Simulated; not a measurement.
# Cr10Ga6, revPBE: a self-consistent calculation at fixed positions

Program: an electronic-structure code (development build), plane waves with its own PAW datasets. The cell is a known structure type with other elements put in, at an estimated volume. It was generated, and needn't be a real material.

## Input

Lengths are in Å, energies in eV and positions fractional. Keys for the starting density, mixing and convergence are left out.

```yaml
crystal:
  lattice:
    - [0.0, 0.0, 4.791829]
    - [4.739115, -4.739115, 2.395915]
    - [4.739115, 4.739115, -2.395915]
  atoms:
    - { symbol: Cr, position: [0.75, 0.5, 0.5] }
    - { symbol: Cr, position: [0.25, 0.5, 0.5] }
    - { symbol: Ga, position: [0.25, 0.0, 0.0] }
    - { symbol: Ga, position: [0.75, 0.0, 0.0] }
    - { symbol: Cr, position: [0.224, 0.851, 0.299] }
    - { symbol: Cr, position: [0.075, 0.701, 0.851] }
    - { symbol: Cr, position: [0.776, 0.149, 0.701] }
    - { symbol: Cr, position: [0.925, 0.299, 0.149] }
    - { symbol: Cr, position: [0.276, 0.299, 0.851] }
    - { symbol: Cr, position: [0.425, 0.851, 0.701] }
    - { symbol: Cr, position: [0.724, 0.701, 0.149] }
    - { symbol: Cr, position: [0.575, 0.149, 0.299] }
    - { symbol: Ga, position: [0.665, 0.5, 0.83] }
    - { symbol: Ga, position: [0.165, 0.17, 0.5] }
    - { symbol: Ga, position: [0.335, 0.5, 0.17] }
    - { symbol: Ga, position: [0.835, 0.83, 0.5] }
kpoints:
  mp_grid: { grid: [4, 3, 3], shift: [0.5, 0.0, 0.0] }
magnetization:
  spin_polarized: false
scf:
  occupations: { method: fermi_dirac }
  lower_state_search: "off"
hamiltonian:
  pseudopotentials: { kind: paw }
  xc: revpbe
basis:
  ecutwfc: 420
```

## Result

- Free energy: -56529.2031 eV per cell, -3533.0752 eV per atom (its zero depends on the PAW datasets)
- Energy extrapolated to zero smearing: -56528.8977 eV per cell
- Valence electrons: 218
- k-points at the start of the run: 12
- Spin: not polarised

Electrons near each atom are the smooth valence density's integral over a sphere (radii in Å: Cr 1.40, Ga 1.40). The spheres may overlap, only waves up to 11 Å⁻¹ are summed, and the values aren't ionic charges.

| Atom | Electrons |
|---|---|
| Cr 1 | 13.66 |
| Cr 2 | 13.66 |
| Ga 3 | 12.82 |
| Ga 4 | 12.82 |
| Cr 5 | 13.49 |
| Cr 6 | 13.49 |
| Cr 7 | 13.49 |
| Cr 8 | 13.49 |
| Cr 9 | 13.49 |
| Cr 10 | 13.49 |
| Cr 11 | 13.49 |
| Cr 12 | 13.49 |
| Ga 13 | 12.54 |
| Ga 14 | 12.54 |
| Ga 15 | 12.54 |
| Ga 16 | 12.54 |

Long-wave Fourier components of the smooth valence density, as its integral over the cell times exp(-iG·r), in electrons:

| h k l | d, Å | Re | Im |
|---|---|---|---|
| 0 1 0 | 6.702 | 0.71 | 0.00 |
| 0 0 1 | 6.702 | 0.71 | 0.00 |
| 0 1 1 | 4.739 | 7.44 | 0.00 |
| 0 1 -1 | 4.739 | 7.44 | 0.00 |
| 0 2 0 | 3.351 | 3.49 | 0.00 |
| 0 0 2 | 3.351 | 3.49 | 0.00 |
| 1 2 0 | 3.175 | -2.89 | 0.00 |
| 1 1 1 | 3.175 | 2.89 | 0.00 |
| 1 2 -1 | 3.175 | 2.89 | 0.00 |
| 1 -1 0 | 3.175 | 2.89 | 0.00 |
| 1 -1 -1 | 3.175 | -2.89 | 0.00 |
| 1 0 1 | 3.175 | -2.89 | 0.00 |
| 1 0 -2 | 3.175 | 2.89 | 0.00 |
| 1 1 -2 | 3.175 | -2.89 | 0.00 |

This state isn't known to be the ground state.
